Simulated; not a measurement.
# SrF3Cd, r2SCAN: a self-consistent calculation at fixed positions

Program: an electronic-structure code (development build), plane waves with its own PAW datasets. The cell is a known structure type with other elements put in, then strained and with its atoms displaced. It was generated, and needn't be a real material.

## Input

Lengths are in Å, energies in eV and positions fractional. Keys for the starting density, mixing and convergence are left out.

```yaml
crystal:
  lattice:
    - [4.143583, 0.031126, -0.0484]
    - [0.031126, 4.08776, 0.042541]
    - [-0.0484, 0.042541, 4.142093]
  atoms:
    - { symbol: Sr, position: [0.9506, 0.952108, 0.039501] }
    - { symbol: F, position: [0.498417, 0.490356, 0.012368] }
    - { symbol: F, position: [0.985304, 0.570009, 0.482892] }
    - { symbol: F, position: [0.422005, 0.960998, 0.501853] }
    - { symbol: Cd, position: [0.437398, 0.467389, 0.542936] }
kpoints:
  mp_grid: { grid: [4, 5, 4], shift: [0.0, 0.0, 0.0] }
magnetization:
  spin_polarized: false
scf:
  occupations: { method: tetrahedron }
  lower_state_search: "off"
hamiltonian:
  pseudopotentials: { kind: paw }
  xc: r2scan
basis:
  ecutwfc: 500
```

## Result

- Free energy: -14254.8856 eV per cell, -2850.9771 eV per atom (its zero depends on the PAW datasets)
- Valence electrons: 51
- k-points at the start of the run: 42
- Spin: not polarised

Electrons near each atom are the smooth valence density's integral over a sphere (radii in Å: Sr 1.40, F 0.96, Cd 1.40). The spheres may overlap, only waves up to 11 Å⁻¹ are summed, and the values aren't ionic charges.

| Atom | Electrons |
|---|---|
| Sr 1 | 7.99 |
| F 2 | 6.81 |
| F 3 | 6.83 |
| F 4 | 6.81 |
| Cd 5 | 19.46 |

Long-wave Fourier components of the smooth valence density, as its integral over the cell times exp(-iG·r), in electrons:

| h k l | d, Å | Re | Im |
|---|---|---|---|
| 1 0 0 | 4.142 | -14.3 | -6.58 |
| 0 0 1 | 4.141 | -15.5 | 1.64 |
| 0 1 0 | 4.087 | -15.4 | 2.32 |
| 1 0 -1 | 2.964 | 8.30 | 12.9 |
| 0 1 1 | 2.939 | 12.2 | -3.54 |
| 1 1 0 | 2.932 | 10.9 | 8.66 |
| 1 0 1 | 2.894 | 11.6 | 3.66 |
| 1 -1 0 | 2.887 | 12.8 | -1.88 |
| 0 1 -1 | 2.879 | 9.44 | 3.39 |
| 1 -1 -1 | 2.404 | 6.83 | -0.82 |
| 1 1 -1 | 2.395 | 7.33 | -4.27 |
| 1 1 1 | 2.391 | 5.37 | -0.48 |
| 1 -1 1 | 2.334 | 4.99 | 3.44 |
| 2 0 0 | 2.071 | 19.5 | 12.7 |

This state isn't known to be the ground state.
